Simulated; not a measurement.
# Li4O16P4Ni4, a composed functional: a self-consistent calculation at fixed positions

Program: an electronic-structure code (development build), plane waves with its own PAW datasets. The cell is strained, with displaced atoms. It was generated, and needn't be a real material.

## Input

Lengths are in Å, energies in eV and positions fractional. Keys for the starting density, mixing and convergence are left out.

```yaml
crystal:
  lattice:
    - [2.730577, 4.000273, 6.184174]
    - [2.787379, -4.10983, 0.047848]
    - [2.720977, 4.138163, -6.27147]
  atoms:
    - { symbol: Li, position: [0.459669, 0.321747, 0.212787] }
    - { symbol: Li, position: [0.965028, 0.321392, 0.712924] }
    - { symbol: Li, position: [0.037047, 0.670853, 0.291667] }
    - { symbol: Li, position: [0.534755, 0.670884, 0.793688] }
    - { symbol: O, position: [0.149956, 0.741651, 0.099771] }
    - { symbol: O, position: [0.641641, 0.75048, 0.59836] }
    - { symbol: O, position: [0.150289, 0.249427, 0.608034] }
    - { symbol: O, position: [0.653092, 0.255411, 0.105657] }
    - { symbol: O, position: [0.354505, 0.249456, 0.402303] }
    - { symbol: O, position: [0.850683, 0.239485, 0.906131] }
    - { symbol: O, position: [0.351725, 0.748171, 0.889117] }
    - { symbol: O, position: [0.849091, 0.75698, 0.390724] }
    - { symbol: P, position: [0.305944, 0.65456, 0.053313] }
    - { symbol: P, position: [0.798927, 0.65569, 0.546702] }
    - { symbol: P, position: [0.197116, 0.339827, 0.444451] }
    - { symbol: P, position: [0.700373, 0.344125, 0.947265] }
    - { symbol: O, position: [0.470445, 0.761055, 0.22761] }
    - { symbol: O, position: [0.972147, 0.773372, 0.72259] }
    - { symbol: O, position: [0.027537, 0.244083, 0.277542] }
    - { symbol: O, position: [0.531168, 0.247819, 0.786156] }
    - { symbol: O, position: [0.259436, 0.692605, 0.50296] }
    - { symbol: O, position: [0.758887, 0.690748, 0.003691] }
    - { symbol: O, position: [0.249862, 0.31655, 0.992373] }
    - { symbol: O, position: [0.745594, 0.299447, 0.500316] }
    - { symbol: Ni, position: [0.00299, 0.999313, 0.00358] }
    - { symbol: Ni, position: [0.497472, 0.999101, 0.493553] }
    - { symbol: Ni, position: [0.249291, 0.997233, 0.751885] }
    - { symbol: Ni, position: [0.750761, 0.001204, 0.249952] }
kpoints:
  mp_grid: { grid: [3, 4, 3], shift: [0.5, 0.5, 0.0] }
magnetization:
  spin_polarized: false
scf:
  occupations: { method: fermi_dirac }
  lower_state_search: "off"
hamiltonian:
  pseudopotentials: { kind: paw }
  xc: { exchange: { pbe: 0.47, rpw86: 0.53 }, correlation: pbe }
basis:
  ecutwfc: 420
```

## Result

- Free energy: -36424.7335 eV per cell, -1300.8833 eV per atom (its zero depends on the PAW datasets)
- Energy extrapolated to zero smearing: -36424.4006 eV per cell
- Valence electrons: 200
- k-points at the start of the run: 18
- Spin: not polarised

Electrons near each atom are the smooth valence density's integral over a sphere (radii in Å: Li 1.40, O 0.95, P 1.39, Ni 1.38). The spheres may overlap, only waves up to 11 Å⁻¹ are summed, and the values aren't ionic charges.

| Atom | Electrons |
|---|---|
| Li 1 | 3.28 |
| Li 2 | 3.25 |
| Li 3 | 3.35 |
| Li 4 | 3.46 |
| O 5 | 5.96 |
| O 6 | 5.90 |
| O 7 | 5.86 |
| O 8 | 5.91 |
| O 9 | 5.96 |
| O 10 | 5.99 |
| O 11 | 5.86 |
| O 12 | 5.89 |
| P 13 | 9.78 |
| P 14 | 9.03 |
| P 15 | 9.50 |
| P 16 | 10.14 |
| O 17 | 5.90 |
| O 18 | 5.84 |
| O 19 | 5.90 |
| O 20 | 5.93 |
| O 21 | 5.80 |
| O 22 | 5.83 |
| O 23 | 5.87 |
| O 24 | 5.78 |
| Ni 25 | 17.36 |
| Ni 26 | 17.44 |
| Ni 27 | 17.39 |
| Ni 28 | 17.40 |

Long-wave Fourier components of the smooth valence density, as its integral over the cell times exp(-iG·r), in electrons:

| h k l | d, Å | Re | Im |
|---|---|---|---|
| 0 0 1 | 7.376 | 0.45 | -1.14 |
| 1 0 0 | 7.298 | -0.42 | -0.54 |
| 1 0 -1 | 6.227 | -0.08 | 0.21 |
| 0 1 -1 | 4.605 | -0.84 | -0.03 |
| 0 1 0 | 4.603 | 45.7 | 0.07 |
| 1 -1 0 | 4.540 | 0.14 | 0.97 |
| 1 0 1 | 4.540 | 46.7 | 0.24 |
| 1 -1 1 | 4.088 | 48.3 | 0.15 |
| 1 0 -2 | 3.792 | -0.99 | 2.91 |
| 2 0 -1 | 3.759 | -1.57 | 0.15 |
| 1 1 -1 | 3.726 | 12.9 | -0.78 |
| 0 0 2 | 3.688 | 12.0 | 2.08 |
| 1 -1 -1 | 3.678 | -12.5 | -1.90 |
| 2 0 0 | 3.649 | -12.5 | 0.84 |

This state isn't known to be the ground state.
